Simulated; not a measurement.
# ErMo6S8, r2SCAN: a self-consistent calculation at fixed positions

Program: an electronic-structure code (development build), plane waves with its own PAW datasets. The cell is a known structure type with other elements put in, at an estimated volume. It was generated, and needn't be a real material.

## Input

Lengths are in Å, energies in eV and positions fractional. Keys for the starting density, mixing and convergence are left out.

```yaml
crystal:
  lattice:
    - [4.544634, 2.623843, 3.773509]
    - [-4.544634, 2.623843, 3.773509]
    - [0.0, -5.247695, 3.773509]
  atoms:
    - { symbol: Er, position: [0.0, 0.0, 0.0] }
    - { symbol: Mo, position: [0.42039, 0.22306, 0.56021] }
    - { symbol: Mo, position: [0.56021, 0.42039, 0.22306] }
    - { symbol: Mo, position: [0.22306, 0.56021, 0.42039] }
    - { symbol: Mo, position: [0.57961, 0.77694, 0.43979] }
    - { symbol: Mo, position: [0.43979, 0.57961, 0.77694] }
    - { symbol: Mo, position: [0.77694, 0.43979, 0.57961] }
    - { symbol: S, position: [0.1274, 0.3688, 0.7536] }
    - { symbol: S, position: [0.7536, 0.1274, 0.3688] }
    - { symbol: S, position: [0.3688, 0.7536, 0.1274] }
    - { symbol: S, position: [0.8726, 0.6312, 0.2464] }
    - { symbol: S, position: [0.2464, 0.8726, 0.6312] }
    - { symbol: S, position: [0.6312, 0.2464, 0.8726] }
    - { symbol: S, position: [0.2377, 0.2377, 0.2377] }
    - { symbol: S, position: [0.7623, 0.7623, 0.7623] }
kpoints:
  mp_grid: { grid: [3, 3, 3], shift: [0.5, 0.5, 0.5] }
magnetization:
  spin_polarized: false
scf:
  occupations: { method: fermi_dirac, width: 0.0239 }
  lower_state_search: standard
hamiltonian:
  pseudopotentials: { kind: paw }
  xc: r2scan
basis:
  ecutwfc: 500
```

## Result

- Free energy: -49164.3610 eV per cell, -3277.6241 eV per atom (its zero depends on the PAW datasets)
- Energy extrapolated to zero smearing: -49164.3417 eV per cell
- Valence electrons: 154
- k-points at the start of the run: 6
- Spin: not polarised

Electrons near each atom are the smooth valence density's integral over a sphere (radii in Å: Er 1.40, Mo 1.40, S 1.32). The spheres may overlap, only waves up to 11 Å⁻¹ are summed, and the values aren't ionic charges.

| Atom | Electrons |
|---|---|
| Er 1 | 19.89 |
| Mo 2 | 12.96 |
| Mo 3 | 12.96 |
| Mo 4 | 12.96 |
| Mo 5 | 12.96 |
| Mo 6 | 12.96 |
| Mo 7 | 12.96 |
| S 8 | 5.55 |
| S 9 | 5.55 |
| S 10 | 5.55 |
| S 11 | 5.55 |
| S 12 | 5.55 |
| S 13 | 5.55 |
| S 14 | 5.62 |
| S 15 | 5.62 |

Long-wave Fourier components of the smooth valence density, as its integral over the cell times exp(-iG·r), in electrons:

| h k l | d, Å | Re | Im |
|---|---|---|---|
| 0 0 1 | 6.463 | -19.0 | 0.00 |
| 0 1 0 | 6.463 | -19.0 | 0.00 |
| 1 0 0 | 6.463 | -19.0 | 0.00 |
| 0 1 1 | 4.596 | 25.6 | 0.00 |
| 1 0 1 | 4.596 | 25.6 | 0.00 |
| 1 1 0 | 4.596 | 25.6 | 0.00 |
| 1 -1 0 | 4.545 | 24.0 | 0.00 |
| 0 1 -1 | 4.545 | 24.0 | 0.00 |
| 1 0 -1 | 4.545 | 24.0 | 0.00 |
| 1 1 1 | 3.773 | 30.5 | 0.00 |
| 1 1 -1 | 3.717 | 21.1 | 0.00 |
| 1 -1 1 | 3.717 | 21.1 | 0.00 |
| 1 -1 -1 | 3.717 | 21.1 | 0.00 |
| 0 0 2 | 3.231 | 8.20 | 0.00 |

This state isn't known to be the ground state.
